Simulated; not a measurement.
# Co2N4C2, a composed functional: a self-consistent calculation at fixed positions

Program: an electronic-structure code (development build), plane waves with its own PAW datasets. The cell is strained, with displaced atoms. It was generated, and needn't be a real material.

## Input

Lengths are in Å, energies in eV and positions fractional. Keys for the starting density, mixing and convergence are left out.

```yaml
crystal:
  lattice:
    - [1.592028, 2.828206, 0.12192]
    - [-1.620187, 2.844464, 0.079972]
    - [0.122598, 0.340668, 9.223998]
  atoms:
    - { symbol: Co, position: [0.991696, 0.009151, 0.497203] }
    - { symbol: Co, position: [0.99418, 0.009168, 0.997203] }
    - { symbol: "N", position: [0.668781, 0.662023, 0.380849] }
    - { symbol: "N", position: [0.328488, 0.334095, 0.874709] }
    - { symbol: "N", position: [0.650993, 0.683071, 0.120407] }
    - { symbol: "N", position: [0.33952, 0.342585, 0.619089] }
    - { symbol: C, position: [0.675668, 0.669655, 0.253458] }
    - { symbol: C, position: [0.331872, 0.339368, 0.747162] }
kpoints:
  mp_grid: { grid: [6, 6, 2], shift: [0.0, 0.0, 0.5] }
magnetization:
  spin_polarized: false
scf:
  occupations: { method: fermi_dirac }
  lower_state_search: "off"
hamiltonian:
  pseudopotentials: { kind: paw }
  xc:
    exchange: { pbe: { weight: 1.0, kappa: 0.783, mu: 0.1111 } }
    correlation: { pbe: { weight: 1.0, beta: 0.0685 } }
basis:
  ecutwfc: 420
```

## Result

- Free energy: -12156.9139 eV per cell, -1519.6142 eV per atom (its zero depends on the PAW datasets)
- Energy extrapolated to zero smearing: -12156.8044 eV per cell
- Valence electrons: 62
- k-points at the start of the run: 36
- Spin: not polarised

Electrons near each atom are the smooth valence density's integral over a sphere (radii in Å: Co 1.39, N 1.02, C 1.06). The spheres may overlap, only waves up to 11 Å⁻¹ are summed, and the values aren't ionic charges.

| Atom | Electrons |
|---|---|
| Co 1 | 16.57 |
| Co 2 | 16.47 |
| N 3 | 5.42 |
| N 4 | 5.40 |
| N 5 | 5.26 |
| N 6 | 5.40 |
| C 7 | 5.40 |
| C 8 | 5.59 |

Long-wave Fourier components of the smooth valence density, as the integral over the cell of the density times exp(-iG·r), in electrons:

| h k l | d, Å | Re | Im |
|---|---|---|---|
| 0 0 1 | 9.204 | -0.30 | 0.11 |
| 0 0 2 | 4.602 | 24.3 | 1.05 |
| 0 0 3 | 3.068 | -0.11 | -0.21 |
| 1 1 0 | 2.830 | 16.0 | -0.10 |
| 0 1 0 | 2.807 | 15.8 | -1.16 |
| 1 0 0 | 2.780 | 15.6 | 0.95 |
| 1 1 1 | 2.762 | -11.1 | -0.11 |
| 1 0 1 | 2.705 | 10.7 | -0.36 |
| 0 1 1 | 2.694 | 11.1 | -0.28 |
| 0 1 -1 | 2.676 | -10.1 | 0.50 |
| 1 1 -1 | 2.652 | 10.3 | -0.56 |
| 1 0 -1 | 2.618 | -10.2 | -0.37 |
| 1 1 2 | 2.493 | 24.4 | -0.03 |
| 1 0 2 | 2.444 | 23.3 | 2.30 |

This state isn't known to be the ground state. Spin polarisation was switched off, and a magnetic state may lie much lower.
